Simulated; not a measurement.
# Ta2I4O2ZnNi4Tm, a composed functional: a self-consistent calculation at fixed positions

Program: an electronic-structure code (development build), plane waves with its own PAW datasets. The cell is a stack of two films. It was generated, and needn't be a real material.

## Input

Lengths are in Å, energies in eV and positions fractional. Keys for the starting density, mixing and convergence are left out.

```yaml
crystal:
  lattice:
    - [4.369271, 0.002085, -0.002926]
    - [-0.00343, -7.191789, 0.00403]
    - [-0.006732, -0.005637, 10.037451]
  atoms:
    - { symbol: Ta, position: [0.267832, 0.083968, 0.33627] }
    - { symbol: Ta, position: [0.278687, 0.665677, 0.342695] }
    - { symbol: I, position: [0.279288, 0.369921, 0.512546] }
    - { symbol: I, position: [0.317155, 0.34348, 0.154118] }
    - { symbol: I, position: [0.306434, 0.880816, 0.555377] }
    - { symbol: I, position: [0.303843, 0.856787, 0.108795] }
    - { symbol: O, position: [0.815294, 0.063391, 0.334445] }
    - { symbol: O, position: [0.747574, 0.66626, 0.347974] }
    - { symbol: Zn, position: [0.517955, 0.919046, 0.932699] }
    - { symbol: Ni, position: [0.300178, 0.297864, 0.929929] }
    - { symbol: Ni, position: [0.798572, 0.305501, 0.929628] }
    - { symbol: Ni, position: [0.523954, 0.554357, 0.822092] }
    - { symbol: Ni, position: [0.026952, 0.063047, 0.800048] }
    - { symbol: Tm, position: [0.012155, 0.682367, 0.930656] }
kpoints:
  mp_grid: { grid: [4, 3, 2], shift: [0.0, 0.5, 0.5] }
magnetization:
  spin_polarized: false
scf:
  occupations: { method: fermi_dirac, width: 0.0327 }
  lower_state_search: "off"
hamiltonian:
  pseudopotentials: { kind: paw }
  xc: { exchange: { rpbe: 0.66, rpw86: 0.34 }, correlation: pbe }
basis:
  ecutwfc: 420
```

## Result

- Free energy: -90895.5816 eV per cell, -6492.5415 eV per atom (its zero depends on the PAW datasets)
- Energy extrapolated to zero smearing: -90895.5216 eV per cell
- Valence electrons: 213
- k-points at the start of the run: 12
- Spin: not polarised

Electrons near each atom are the smooth valence density's integral over a sphere (radii in Å: Ta 1.40, I 1.40, O 0.95, Zn 1.40, Ni 1.38, Tm 1.40). The spheres may overlap, only waves up to 11 Å⁻¹ are summed, and the values aren't ionic charges.

| Atom | Electrons |
|---|---|
| Ta 1 | 11.34 |
| Ta 2 | 11.20 |
| I 3 | 15.22 |
| I 4 | 15.34 |
| I 5 | 15.24 |
| I 6 | 15.72 |
| O 7 | 5.58 |
| O 8 | 5.56 |
| Zn 9 | 11.87 |
| Ni 10 | 18.11 |
| Ni 11 | 17.74 |
| Ni 12 | 17.51 |
| Ni 13 | 17.27 |
| Tm 14 | 21.22 |

Long-wave Fourier components of the smooth valence density, as its integral over the cell times exp(-iG·r), in electrons:

| h k l | d, Å | Re | Im |
|---|---|---|---|
| 0 0 1 | 10.037 | 46.3 | 14.5 |
| 0 1 0 | 7.192 | -2.02 | -3.26 |
| 0 1 1 | 5.849 | -6.76 | -12.7 |
| 0 1 -1 | 5.843 | -15.5 | -1.68 |
| 0 0 2 | 5.019 | 26.1 | 60.5 |
| 1 0 0 | 4.369 | -8.47 | -57.1 |
| 0 1 2 | 4.118 | -4.74 | -12.5 |
| 0 1 -2 | 4.114 | -12.5 | 10.3 |
| 1 0 -1 | 4.008 | 23.4 | 1.29 |
| 1 0 1 | 4.004 | -11.1 | 20.9 |
| 1 -1 0 | 3.736 | 14.6 | -5.05 |
| 1 1 0 | 3.733 | 10.5 | -6.97 |
| 0 2 0 | 3.596 | -14.3 | 16.9 |
| 1 -1 -1 | 3.503 | -6.16 | -23.8 |

This state isn't known to be the ground state.
